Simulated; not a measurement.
# P2ZrH2O6Cl, r2SCAN: a self-consistent calculation at fixed positions

Program: an electronic-structure code (development build), plane waves with its own PAW datasets. The cell is a crystal's, with a point defect. It was generated, and needn't be a real material.

## Input

Lengths are in Å, energies in eV and positions fractional. Keys for the starting density, mixing and convergence are left out.

```yaml
crystal:
  lattice:
    - [5.888976, -0.064356, -0.041384]
    - [-3.000222, 5.012883, 0.023783]
    - [-0.042614, 0.003675, 6.096538]
  atoms:
    - { symbol: P, position: [0.335975, 0.657982, 0.309395] }
    - { symbol: P, position: [0.682986, 0.357124, 0.708238] }
    - { symbol: Zr, position: [0.998313, 0.026096, 0.964964] }
    - { symbol: H, position: [0.325271, 0.702354, 0.53815] }
    - { symbol: H, position: [0.630782, 0.334401, 0.439441] }
    - { symbol: O, position: [0.152221, 0.836594, 0.226083] }
    - { symbol: O, position: [0.226263, 0.382543, 0.228141] }
    - { symbol: O, position: [0.656246, 0.823812, 0.224051] }
    - { symbol: O, position: [0.805456, 0.16731, 0.771904] }
    - { symbol: O, position: [0.792993, 0.597847, 0.810936] }
    - { symbol: O, position: [0.370329, 0.171632, 0.765919] }
    - { symbol: Cl, position: [0.636303, 0.233797, 0.222778] }
kpoints:
  mp_grid: { grid: [4, 4, 3], shift: [0.5, 0.0, 0.0] }
magnetization:
  spin_polarized: false
scf:
  occupations: { method: fermi_dirac }
  lower_state_search: "off"
hamiltonian:
  pseudopotentials: { kind: paw }
  xc: r2scan
total_charge: 2
basis:
  ecutwfc: 500
```

## Result

- Free energy: -10247.4174 eV per cell, -853.9514 eV per atom (its zero depends on the PAW datasets)
- Energy extrapolated to zero smearing: -10247.3230 eV per cell
- Valence electrons: 65
- k-points at the start of the run: 24
- Spin: not polarised

Electrons near each atom are the smooth valence density's integral over a sphere (radii in Å: P 1.39, Zr 1.40, H 0.66, O 0.95, Cl 1.28). The spheres may overlap, only waves up to 11 Å⁻¹ are summed, and the values aren't ionic charges.

| Atom | Electrons |
|---|---|
| P 1 | 6.85 |
| P 2 | 8.34 |
| Zr 3 | 9.35 |
| H 4 | 0.70 |
| H 5 | 0.69 |
| O 6 | 5.43 |
| O 7 | 5.87 |
| O 8 | 5.60 |
| O 9 | 5.75 |
| O 10 | 6.03 |
| O 11 | 5.72 |
| Cl 12 | 5.98 |

Long-wave Fourier components of the smooth valence density, as its integral over the cell times exp(-iG·r), in electrons:

| h k l | d, Å | Re | Im |
|---|---|---|---|
| 0 0 1 | 6.096 | 12.1 | -3.93 |
| 1 -1 0 | 5.118 | 4.12 | -3.55 |
| 1 0 0 | 5.020 | 1.78 | 5.08 |
| 0 1 0 | 4.980 | 6.72 | -6.86 |
| 1 -1 -1 | 3.944 | -1.76 | -2.22 |
| 1 0 -1 | 3.897 | 19.0 | -0.77 |
| 1 -1 1 | 3.896 | 18.5 | 1.08 |
| 0 1 1 | 3.858 | 17.8 | -0.37 |
| 0 1 -1 | 3.855 | -3.05 | -2.22 |
| 1 0 1 | 3.853 | -2.42 | 5.80 |
| 0 0 2 | 3.048 | -24.2 | 3.14 |
| 2 -1 0 | 2.944 | 4.10 | -1.89 |
| 1 -2 0 | 2.920 | 2.69 | -1.27 |
| 1 1 0 | 2.865 | 4.58 | 2.77 |

This state isn't known to be the ground state.
